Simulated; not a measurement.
# K2CdSe2O6N, LDA: a self-consistent calculation at fixed positions

Program: an electronic-structure code (development build), plane waves with its own PAW datasets. The cell is a crystal's, with a point defect. It was generated, and needn't be a real material.

## Input

Lengths are in Å, energies in eV and positions fractional. Keys for the starting density, mixing and convergence are left out.

```yaml
crystal:
  lattice:
    - [5.905786, -0.085645, 0.05519]
    - [-3.027064, 5.024958, 0.025882]
    - [0.11063, -3.252965, 6.273202]
  atoms:
    - { symbol: K, position: [0.798033, 0.599713, 0.411443] }
    - { symbol: K, position: [0.195852, 0.393584, 0.59381] }
    - { symbol: Cd, position: [0.993554, 0.009258, 0.003152] }
    - { symbol: Se, position: [0.620759, 0.245148, 0.870856] }
    - { symbol: Se, position: [0.38884, 0.744355, 0.137347] }
    - { symbol: O, position: [0.714792, 0.998277, 0.74939] }
    - { symbol: O, position: [0.745116, 0.474531, 0.760896] }
    - { symbol: O, position: [0.27728, 0.014448, 0.761537] }
    - { symbol: O, position: [0.257918, 0.965809, 0.237102] }
    - { symbol: O, position: [0.716639, 0.978238, 0.230633] }
    - { symbol: O, position: [0.271858, 0.501916, 0.238675] }
    - { symbol: "N", position: [0.605789, 0.133626, 0.489481] }
kpoints:
  mp_grid: { grid: [4, 4, 3], shift: [0.0, 0.0, 0.5] }
magnetization:
  spin_polarized: false
scf:
  occupations: { method: cold, width: 0.0103 }
  lower_state_search: "off"
hamiltonian:
  pseudopotentials: { kind: paw }
  xc: lda
total_charge: -2
basis:
  ecutwfc: 420
```

## Result

- Free energy: -25555.8410 eV per cell, -2129.6534 eV per atom (its zero depends on the PAW datasets)
- Energy extrapolated to zero smearing: -25555.8411 eV per cell
- Valence electrons: 113
- k-points at the start of the run: 26
- Spin: not polarised

Electrons near each atom are the smooth valence density's integral over a sphere (radii in Å: K 1.40, Cd 1.40, Se 1.40, O 0.95, N 1.02). The spheres may overlap, only waves up to 11 Å⁻¹ are summed, and the values aren't ionic charges.

| Atom | Electrons |
|---|---|
| K 1 | 7.91 |
| K 2 | 7.88 |
| Cd 3 | 18.85 |
| Se 4 | 17.11 |
| Se 5 | 17.34 |
| O 6 | 5.71 |
| O 7 | 5.79 |
| O 8 | 5.74 |
| O 9 | 5.67 |
| O 10 | 5.84 |
| O 11 | 5.80 |
| N 12 | 4.57 |

Long-wave Fourier components of the smooth valence density, as its integral over the cell times exp(-iG·r), in electrons:

| h k l | d, Å | Re | Im |
|---|---|---|---|
| 0 0 1 | 6.307 | 22.0 | -0.91 |
| 1 -1 0 | 4.958 | -4.23 | 2.04 |
| 1 0 0 | 4.880 | -6.56 | 3.94 |
| 0 1 -1 | 4.790 | -3.44 | 1.68 |
| 1 -1 1 | 4.531 | 23.6 | 0.99 |
| 0 1 0 | 4.447 | 19.2 | -3.67 |
| 1 0 -1 | 4.380 | 19.5 | -2.31 |
| 1 0 1 | 3.489 | -12.2 | -0.92 |
| 1 -1 -1 | 3.473 | -11.6 | 3.93 |
| 0 1 -2 | 3.393 | -13.3 | -4.48 |
| 0 0 2 | 3.153 | -7.18 | -1.31 |
| 1 -1 2 | 3.057 | 42.7 | -2.53 |
| 0 1 1 | 3.045 | 40.2 | 2.08 |
| 1 0 -2 | 2.981 | 40.2 | 4.45 |

This state isn't known to be the ground state.
